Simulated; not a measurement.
# Ag4Cd4, revPBE: a self-consistent calculation at fixed positions

Program: an electronic-structure code (development build), plane waves with its own PAW datasets. The cell is a known structure type with other elements put in, at an estimated volume, with no exact symmetry. It was generated, and needn't be a real material.

## Input

Lengths are in Å, energies in eV and positions fractional. Keys for the starting density, mixing and convergence are left out.

```yaml
crystal:
  lattice:
    - [6.58935065, 3.27676905, -0.05055646]
    - [-0.0595897, 6.67271849, -0.00720879]
    - [-0.02347554, -0.0036044, 3.32282026]
  atoms:
    - { symbol: Ag, position: [0.987614, 0.010779, 0.993045] }
    - { symbol: Ag, position: [0.985877, 0.503946, 0.999891] }
    - { symbol: Ag, position: [0.506871, 0.260265, 0.988336] }
    - { symbol: Ag, position: [0.49992, 0.750837, 0.00731] }
    - { symbol: Cd, position: [0.249514, 0.128091, 0.498831] }
    - { symbol: Cd, position: [0.249891, 0.623537, 0.515053] }
    - { symbol: Cd, position: [0.749257, 0.374944, 0.499987] }
    - { symbol: Cd, position: [0.759022, 0.859583, 0.49603] }
kpoints:
  mp_grid: { grid: [3, 3, 5], shift: [0.0, 0.0, 0.5] }
magnetization:
  spin_polarized: false
scf:
  occupations: { method: fermi_dirac, width: 0.0778 }
  lower_state_search: "off"
hamiltonian:
  pseudopotentials: { kind: paw }
  xc: revpbe
basis:
  ecutwfc: 420
```

## Result

- Free energy: -63426.1444 eV per cell, -7928.2681 eV per atom (its zero depends on the PAW datasets)
- Energy extrapolated to zero smearing: -63426.1205 eV per cell
- Valence electrons: 156
- k-points at the start of the run: 23
- Spin: not polarised

Electrons near each atom are the smooth valence density's integral over a sphere (radii in Å: Ag 1.40, Cd 1.40). The spheres may overlap, only waves up to 11 Å⁻¹ are summed, and the values aren't ionic charges.

| Atom | Electrons |
|---|---|
| Ag 1 | 18.11 |
| Ag 2 | 18.14 |
| Ag 3 | 18.11 |
| Ag 4 | 18.11 |
| Cd 5 | 18.77 |
| Cd 6 | 18.78 |
| Cd 7 | 18.86 |
| Cd 8 | 18.82 |

Long-wave Fourier components of the smooth valence density, as its integral over the cell times exp(-iG·r), in electrons:

| h k l | d, Å | Re | Im |
|---|---|---|---|
| 1 0 0 | 6.618 | 0.91 | 3.59 |
| 0 1 0 | 6.001 | -2.67 | 0.10 |
| 1 1 0 | 5.915 | 1.01 | -1.13 |
| 1 -1 0 | 3.711 | 2.07 | -1.02 |
| 2 1 0 | 3.650 | -2.00 | -0.22 |
| 1 2 0 | 3.336 | -3.34 | -4.53 |
| 0 0 1 | 3.323 | -3.25 | 1.87 |
| 2 0 0 | 3.309 | -3.59 | 4.72 |
| 0 2 0 | 3.001 | -2.91 | -0.81 |
| 1 0 -1 | 2.986 | -2.22 | 2.40 |
| 2 2 0 | 2.958 | 1.56 | 4.69 |
| 1 0 1 | 2.953 | 0.63 | 2.77 |
| 0 1 1 | 2.912 | 1.23 | -1.72 |
| 1 1 -1 | 2.907 | 4.09 | -2.44 |

This state isn't known to be the ground state.
